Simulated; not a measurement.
# Bi4F8, r2SCAN: a self-consistent calculation at fixed positions

Program: an electronic-structure code (development build), plane waves with its own PAW datasets. The cell is a known structure type with other elements put in, at an estimated volume. It was generated, and needn't be a real material.

## Input

Lengths are in Å, energies in eV and positions fractional. Keys for the starting density, mixing and convergence are left out.

```yaml
crystal:
  lattice:
    - [6.404563, 0.0, 0.0]
    - [0.0, 3.877545, 0.0]
    - [0.0, 0.0, 7.6089]
  atoms:
    - { symbol: Bi, position: [0.2527, 0.25, 0.1042] }
    - { symbol: Bi, position: [0.2473, 0.75, 0.6042] }
    - { symbol: Bi, position: [0.7527, 0.25, 0.3958] }
    - { symbol: Bi, position: [0.7473, 0.75, 0.8958] }
    - { symbol: F, position: [0.8623, 0.25, 0.0631] }
    - { symbol: F, position: [0.6377, 0.75, 0.5631] }
    - { symbol: F, position: [0.3623, 0.25, 0.4369] }
    - { symbol: F, position: [0.1377, 0.75, 0.9369] }
    - { symbol: F, position: [0.4662, 0.25, 0.8457] }
    - { symbol: F, position: [0.0338, 0.75, 0.3457] }
    - { symbol: F, position: [0.9662, 0.25, 0.6543] }
    - { symbol: F, position: [0.5338, 0.75, 0.1543] }
kpoints:
  mp_grid: { grid: [3, 5, 3], shift: [0.0, 0.5, 0.0] }
magnetization:
  spin_polarized: false
scf:
  occupations: { method: fermi_dirac }
  lower_state_search: "off"
hamiltonian:
  pseudopotentials: { kind: paw }
  xc: r2scan
basis:
  ecutwfc: 500
```

## Result

- Free energy: -56120.5007 eV per cell, -4676.7084 eV per atom (its zero depends on the PAW datasets)
- Energy extrapolated to zero smearing: -56120.3951 eV per cell
- Valence electrons: 116
- k-points at the start of the run: 12
- Spin: not polarised

Electrons near each atom are the smooth valence density's integral over a sphere (radii in Å: Bi 1.40, F 0.96). The spheres may overlap, only waves up to 11 Å⁻¹ are summed, and the values aren't ionic charges.

| Atom | Electrons |
|---|---|
| Bi 1 | 12.47 |
| Bi 2 | 12.47 |
| Bi 3 | 12.47 |
| Bi 4 | 12.47 |
| F 5 | 6.71 |
| F 6 | 6.71 |
| F 7 | 6.71 |
| F 8 | 6.71 |
| F 9 | 6.67 |
| F 10 | 6.67 |
| F 11 | 6.67 |
| F 12 | 6.67 |

Long-wave Fourier components of the smooth valence density, as its integral over the cell times exp(-iG·r), in electrons:

| h k l | d, Å | Re | Im |
|---|---|---|---|
| 1 0 1 | 4.900 | 0.49 | 0.00 |
| 1 0 -1 | 4.900 | 0.49 | 0.00 |
| 0 0 2 | 3.804 | 18.0 | 0.00 |
| 0 1 1 | 3.455 | -11.4 | 0.00 |
| 0 1 -1 | 3.455 | 11.4 | 0.00 |
| 1 0 2 | 3.271 | -16.0 | 0.00 |
| 1 0 -2 | 3.271 | 16.0 | 0.00 |
| 2 0 0 | 3.202 | -16.1 | 0.00 |
| 1 1 1 | 3.041 | -12.2 | 0.00 |
| 1 1 -1 | 3.041 | -12.2 | 0.00 |
| 1 -1 1 | 3.041 | 12.2 | 0.00 |
| 1 -1 -1 | 3.041 | 12.2 | 0.00 |
| 2 0 1 | 2.951 | 1.47 | 0.00 |
| 2 0 -1 | 2.951 | -1.47 | 0.00 |

This state isn't known to be the ground state.
